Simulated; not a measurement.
# PbCa3N, r2SCAN: a self-consistent calculation at fixed positions

Program: an electronic-structure code (development build), plane waves with its own PAW datasets. The cell is a known structure type with other elements put in, then strained and with its atoms displaced. It was generated, and needn't be a real material.

## Input

Lengths are in Å, energies in eV and positions fractional. Keys for the starting density, mixing and convergence are left out.

```yaml
crystal:
  lattice:
    - [4.949244, 0.032527, 0.027909]
    - [0.032527, 4.75216, 0.006804]
    - [0.027909, 0.006804, 4.831645]
  atoms:
    - { symbol: Pb, position: [0.481561, 0.486578, 0.503344] }
    - { symbol: Ca, position: [0.544588, 0.954329, 0.983522] }
    - { symbol: Ca, position: [0.994694, 0.491113, 0.993806] }
    - { symbol: Ca, position: [0.003698, 0.017659, 0.5621] }
    - { symbol: "N", position: [0.048194, 0.020934, 0.972865] }
kpoints:
  mp_grid: { grid: [4, 4, 4], shift: [0.5, 0.5, 0.5] }
magnetization:
  spin_polarized: false
scf:
  occupations: { method: fermi_dirac, width: 0.0165 }
  lower_state_search: "off"
hamiltonian:
  pseudopotentials: { kind: paw }
  xc: r2scan
basis:
  ecutwfc: 500
```

## Result

- Free energy: -17774.0587 eV per cell, -3554.8117 eV per atom (its zero depends on the PAW datasets)
- Energy extrapolated to zero smearing: -17774.0568 eV per cell
- Valence electrons: 49
- k-points at the start of the run: 32
- Spin: not polarised

Electrons near each atom are the smooth valence density's integral over a sphere (radii in Å: Pb 1.40, Ca 1.40, N 1.02). The spheres may overlap, only waves up to 11 Å⁻¹ are summed, and the values aren't ionic charges.

| Atom | Electrons |
|---|---|
| Pb 1 | 12.19 |
| Ca 2 | 8.52 |
| Ca 3 | 8.60 |
| Ca 4 | 8.83 |
| N 5 | 4.86 |

Long-wave Fourier components of the smooth valence density, as its integral over the cell times exp(-iG·r), in electrons:

| h k l | d, Å | Re | Im |
|---|---|---|---|
| 1 0 0 | 4.949 | 1.56 | -0.47 |
| 0 0 1 | 4.831 | 1.78 | 5.01 |
| 0 1 0 | 4.752 | 1.03 | -0.65 |
| 1 0 1 | 3.477 | 6.93 | 4.38 |
| 1 1 0 | 3.451 | 5.88 | -1.42 |
| 1 0 -1 | 3.438 | 6.70 | -0.62 |
| 1 -1 0 | 3.405 | 7.25 | 3.59 |
| 0 1 1 | 3.393 | 6.56 | 5.40 |
| 0 1 -1 | 3.383 | 6.16 | -0.98 |
| 1 1 1 | 2.821 | -18.8 | -0.71 |
| 1 1 -1 | 2.795 | -19.6 | -4.53 |
| 1 -1 1 | 2.791 | -18.6 | 3.77 |
| 1 -1 -1 | 2.776 | -17.8 | -0.33 |
| 2 0 0 | 2.474 | 21.5 | -2.69 |

This state isn't known to be the ground state.
